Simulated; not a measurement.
# Ir4Ce2Sn4, PBE: a self-consistent calculation at fixed positions

Program: an electronic-structure code (development build), plane waves with its own PAW datasets. The cell matches entry 1528056 of the Crystallography Open Database, at 1.029 times its volume per atom.

## Input

Lengths are in Å, energies in eV and positions fractional. Keys for the starting density, mixing and convergence are left out.

```yaml
crystal:
  lattice:
    - [4.541583, 0.0, 0.0]
    - [0.0, 4.541583, 0.0]
    - [0.0, 0.0, 10.139066]
  atoms:
    - { symbol: Ir, position: [0.0, 0.5, 0.6391] }
    - { symbol: Ir, position: [0.5, 0.0, 0.3609] }
    - { symbol: Ce, position: [0.0, 0.5, 0.2434] }
    - { symbol: Ce, position: [0.5, 0.0, 0.7566] }
    - { symbol: Sn, position: [0.0, 0.0, 0.5] }
    - { symbol: Sn, position: [0.5, 0.5, 0.5] }
    - { symbol: Ir, position: [0.0, 0.0, 0.0] }
    - { symbol: Ir, position: [0.5, 0.5, 0.0] }
    - { symbol: Sn, position: [0.0, 0.5, 0.894] }
    - { symbol: Sn, position: [0.5, 0.0, 0.106] }
kpoints:
  mp_grid: { grid: [4, 4, 2], shift: [0.5, 0.5, 0.0] }
magnetization:
  spin_polarized: false
scf:
  occupations: { method: fermi_dirac }
  lower_state_search: "off"
hamiltonian:
  pseudopotentials: { kind: paw }
  xc: pbe
basis:
  ecutwfc: 420
```

## Result

- Free energy: -84993.2546 eV per cell, -8499.3255 eV per atom (its zero depends on the PAW datasets)
- Energy extrapolated to zero smearing: -84992.9646 eV per cell
- Valence electrons: 148
- k-points at the start of the run: 6
- Spin: not polarised

Electrons near each atom are the smooth valence density's integral over a sphere (radii in Å: Ir 1.40, Ce 1.40, Sn 1.40). The spheres may overlap, only waves up to 11 Å⁻¹ are summed, and the values aren't ionic charges.

| Atom | Electrons |
|---|---|
| Ir 1 | 16.10 |
| Ir 2 | 16.10 |
| Ce 3 | 9.24 |
| Ce 4 | 9.24 |
| Sn 5 | 12.50 |
| Sn 6 | 12.50 |
| Ir 7 | 16.25 |
| Ir 8 | 16.25 |
| Sn 9 | 12.86 |
| Sn 10 | 12.86 |

Long-wave Fourier components of the smooth valence density, as its integral over the cell times exp(-iG·r), in electrons:

| h k l | d, Å | Re | Im |
|---|---|---|---|
| 0 0 1 | 10.139 | 6.83 | 0.00 |
| 0 0 2 | 5.069 | 34.3 | 0.00 |
| 0 1 1 | 4.145 | 0.00 | -18.4 |
| 0 1 -1 | 4.145 | 0.00 | 18.4 |
| 1 0 1 | 4.145 | 0.00 | 18.4 |
| 1 0 -1 | 4.145 | 0.00 | -18.4 |
| 0 1 2 | 3.383 | 0.00 | 5.40 |
| 0 1 -2 | 3.383 | 0.00 | -5.40 |
| 1 0 2 | 3.383 | 0.00 | -5.40 |
| 1 0 -2 | 3.383 | 0.00 | 5.40 |
| 0 0 3 | 3.380 | 14.8 | 0.00 |
| 1 1 0 | 3.211 | -9.97 | 0.00 |
| 1 -1 0 | 3.211 | -9.97 | 0.00 |
| 1 1 1 | 3.062 | 3.44 | 0.00 |

This state isn't known to be the ground state.
